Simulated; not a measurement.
# Mn2Ca2Ge2, a composed functional: a self-consistent calculation at fixed positions

Program: an electronic-structure code (development build), plane waves with its own PAW datasets. The cell is disordered. It was generated, and needn't be a real material.

## Input

Lengths are in Å, energies in eV and positions fractional. Keys for the starting density, mixing and convergence are left out.

```yaml
crystal:
  lattice:
    - [4.947161, -0.743508, 1.181008]
    - [-0.071023, 4.807928, -0.505339]
    - [-1.006686, 0.484223, 5.314665]
  atoms:
    - { symbol: Mn, position: [0.600321, 0.462545, 0.529683] }
    - { symbol: Mn, position: [0.559411, 0.9518, 0.530504] }
    - { symbol: Ca, position: [0.592341, 0.203601, 0.03661] }
    - { symbol: Ca, position: [0.06128, 0.985244, 0.778995] }
    - { symbol: Ge, position: [0.024513, 0.29553, 0.349337] }
    - { symbol: Ge, position: [0.31464, 0.647771, 0.090027] }
kpoints:
  mp_grid: { grid: [4, 4, 4], shift: [0.5, 0.0, 0.0] }
magnetization:
  spin_polarized: false
scf:
  occupations: { method: fermi_dirac, width: 0.021 }
  lower_state_search: "off"
hamiltonian:
  pseudopotentials: { kind: paw }
  xc:
    exchange: { pbe: { weight: 1.0, kappa: 1.038, mu: 0.2065 } }
    correlation: { pbe: { weight: 1.0, beta: 0.0686 } }
basis:
  ecutwfc: 420
```

## Result

- Free energy: -19998.7057 eV per cell, -3333.1176 eV per atom (its zero depends on the PAW datasets)
- Energy extrapolated to zero smearing: -19998.6988 eV per cell
- Valence electrons: 78
- k-points at the start of the run: 32
- Spin: not polarised

Electrons near each atom are the smooth valence density's integral over a sphere (radii in Å: Mn 1.40, Ca 1.40, Ge 1.40). The spheres may overlap, only waves up to 11 Å⁻¹ are summed, and the values aren't ionic charges.

| Atom | Electrons |
|---|---|
| Mn 1 | 14.32 |
| Mn 2 | 14.37 |
| Ca 3 | 8.67 |
| Ca 4 | 8.55 |
| Ge 5 | 12.89 |
| Ge 6 | 12.85 |

Long-wave Fourier components of the smooth valence density, as the integral over the cell of the density times exp(-iG·r), in electrons:

| h k l | d, Å | Re | Im |
|---|---|---|---|
| 0 0 1 | 5.428 | -13.6 | -5.50 |
| 1 0 0 | 5.052 | -14.9 | 0.89 |
| 0 1 0 | 4.754 | -0.90 | -7.59 |
| 1 -1 0 | 3.827 | -7.68 | 11.2 |
| 1 0 1 | 3.759 | 0.27 | -18.4 |
| 1 0 -1 | 3.640 | 11.1 | -12.2 |
| 0 1 -1 | 3.585 | 5.32 | -5.14 |
| 0 1 1 | 3.568 | -6.31 | 18.2 |
| 1 1 0 | 3.185 | 11.9 | -6.07 |
| 1 -1 1 | 3.170 | 9.05 | 8.29 |
| 1 -1 -1 | 3.087 | -19.7 | -10.5 |
| 1 1 1 | 2.768 | 10.5 | 17.0 |
| 1 1 -1 | 2.727 | 15.2 | 11.4 |
| 0 0 2 | 2.714 | 18.6 | -7.30 |

This state isn't known to be the ground state. Spin polarisation was switched off, and a magnetic state may lie much lower.
